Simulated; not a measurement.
# CH4, RPBE: a self-consistent calculation at fixed positions

Program: an electronic-structure code (development build), plane waves with its own PAW datasets. The system is an isolated atom, molecule or cluster in a periodic box.

## Input

Lengths are in Å, energies in eV and positions fractional. Keys for the starting density, mixing and convergence are left out.

```yaml
crystal:
  lattice:
    - [9.607844, 0.0, 0.0]
    - [0.0, 9.83245, 0.0]
    - [0.0, 0.0, 9.956143]
  atoms:
    - { symbol: C, position: [0.530630167, 0.532445913, 0.501385313] }
    - { symbol: H, position: [0.5516672, 0.582004392, 0.412802518] }
    - { symbol: H, position: [0.427767219, 0.555706261, 0.509883639] }
    - { symbol: H, position: [0.572232781, 0.568327817, 0.587197482] }
    - { symbol: H, position: [0.545909743, 0.417995608, 0.482794539] }
kpoints:
  mp_grid: { grid: [1, 1, 1], shift: [0.0, 0.0, 0.0] }
magnetization:
  spin_polarized: false
scf:
  occupations: { method: fixed }
  lower_state_search: "off"
hamiltonian:
  pseudopotentials: { kind: paw }
  xc: rpbe
basis:
  ecutwfc: 420
```

## Result

- Free energy: -317.0850 eV per cell, -63.4170 eV per atom (its zero depends on the PAW datasets)
- Valence electrons: 8
- k-points at the start of the run: 1
- Spin: not polarised

Electrons near each atom are the smooth valence density's integral over a sphere (radii in Å: C 1.06, H 0.66). The spheres may overlap, only waves up to 11 Å⁻¹ are summed, and the values aren't ionic charges.

| Atom | Electrons |
|---|---|
| C 1 | 4.79 |
| H 2 | 0.96 |
| H 3 | 0.98 |
| H 4 | 0.98 |
| H 5 | 0.80 |

Long-wave Fourier components of the smooth valence density, as its integral over the cell times exp(-iG·r), in electrons:

| h k l | d, Å | Re | Im |
|---|---|---|---|
| 0 0 1 | 9.956 | -7.38 | -0.01 |
| 0 1 0 | 9.832 | -7.19 | 1.49 |
| 1 0 0 | 9.608 | -7.27 | 1.31 |
| 0 1 1 | 6.996 | 6.62 | -1.34 |
| 0 1 -1 | 6.996 | 6.68 | -1.30 |
| 1 0 1 | 6.914 | 6.72 | -1.13 |
| 1 0 -1 | 6.914 | 6.73 | -1.19 |
| 1 1 0 | 6.872 | 6.35 | -2.49 |
| 1 -1 0 | 6.872 | 6.75 | 0.17 |
| 1 1 1 | 5.655 | -5.88 | 2.20 |
| 1 1 -1 | 5.655 | -5.94 | 2.23 |
| 1 -1 1 | 5.655 | -6.23 | -0.15 |
| 1 -1 -1 | 5.655 | -6.21 | -0.16 |
| 0 0 2 | 4.978 | 5.83 | 0.01 |

This state isn't known to be the ground state.
